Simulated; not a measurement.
# Pt4V12, PBE: a self-consistent calculation at fixed positions

Program: an electronic-structure code (development build), plane waves with its own PAW datasets. The cell is strained, with displaced atoms. It was generated, and needn't be a real material.

## Input

Lengths are in Å, energies in eV and positions fractional. Keys for the starting density, mixing and convergence are left out.

```yaml
crystal:
  lattice:
    - [3.911977, 3.663945, -4.09052]
    - [-4.085443, 3.938553, 4.191661]
    - [3.832363, -0.036162, 3.974743]
  atoms:
    - { symbol: Pt, position: [0.041061, 0.971835, 0.05807] }
    - { symbol: Pt, position: [0.498982, 0.484931, 0.013737] }
    - { symbol: Pt, position: [0.798946, 0.286741, 0.491699] }
    - { symbol: Pt, position: [0.210654, 0.736076, 0.480596] }
    - { symbol: V, position: [0.393436, 0.120368, 0.781151] }
    - { symbol: V, position: [0.887026, 0.599719, 0.778221] }
    - { symbol: V, position: [0.134003, 0.378865, 0.242961] }
    - { symbol: V, position: [0.649747, 0.855947, 0.225774] }
    - { symbol: V, position: [0.992541, 0.988927, 0.468943] }
    - { symbol: V, position: [0.523502, 0.486386, 0.507665] }
    - { symbol: V, position: [0.772781, 0.269878, 0.005041] }
    - { symbol: V, position: [0.253158, 0.762537, 0.980634] }
    - { symbol: V, position: [0.355998, 0.129274, 0.254181] }
    - { symbol: V, position: [0.897733, 0.63422, 0.23488] }
    - { symbol: V, position: [0.104572, 0.337247, 0.772011] }
    - { symbol: V, position: [0.644597, 0.898643, 0.745966] }
kpoints:
  mp_grid: { grid: [3, 3, 3], shift: [0.0, 0.5, 0.0] }
magnetization:
  spin_polarized: false
scf:
  occupations: { method: fermi_dirac }
  lower_state_search: "off"
hamiltonian:
  pseudopotentials: { kind: paw }
  xc: pbe
basis:
  ecutwfc: 420
```

## Result

- Free energy: -85040.6127 eV per cell, -5315.0383 eV per atom (its zero depends on the PAW datasets)
- Energy extrapolated to zero smearing: -85040.1856 eV per cell
- Valence electrons: 228
- k-points at the start of the run: 14
- Spin: not polarised

Electrons near each atom are the smooth valence density's integral over a sphere (radii in Å: Pt 1.40, V 1.40). The spheres may overlap, only waves up to 11 Å⁻¹ are summed, and the values aren't ionic charges.

| Atom | Electrons |
|---|---|
| Pt 1 | 17.56 |
| Pt 2 | 17.15 |
| Pt 3 | 17.21 |
| Pt 4 | 17.14 |
| V 5 | 12.24 |
| V 6 | 12.45 |
| V 7 | 12.38 |
| V 8 | 12.21 |
| V 9 | 12.53 |
| V 10 | 12.11 |
| V 11 | 12.40 |
| V 12 | 12.41 |
| V 13 | 12.59 |
| V 14 | 12.81 |
| V 15 | 12.31 |
| V 16 | 12.02 |

Long-wave Fourier components of the smooth valence density, as its integral over the cell times exp(-iG·r), in electrons:

| h k l | d, Å | Re | Im |
|---|---|---|---|
| 0 1 0 | 6.487 | -4.45 | -1.27 |
| 1 0 0 | 6.197 | 14.4 | -1.30 |
| 1 -1 0 | 5.747 | -0.79 | -12.5 |
| 0 0 1 | 5.517 | 7.63 | -10.4 |
| 0 1 1 | 4.220 | 6.81 | -1.67 |
| 1 0 -1 | 4.187 | -1.86 | 3.28 |
| 0 1 -1 | 4.186 | -3.16 | 3.73 |
| 1 0 1 | 4.058 | -10.1 | -12.3 |
| 1 -1 -1 | 4.054 | 14.8 | 7.58 |
| 1 -1 1 | 3.910 | 8.34 | -16.4 |
| 1 1 0 | 3.798 | 11.4 | -3.82 |
| 1 -2 0 | 3.491 | 0.97 | 0.34 |
| 2 -1 0 | 3.354 | -18.9 | -3.01 |
| 0 2 0 | 3.244 | -0.73 | 14.6 |

This state isn't known to be the ground state.
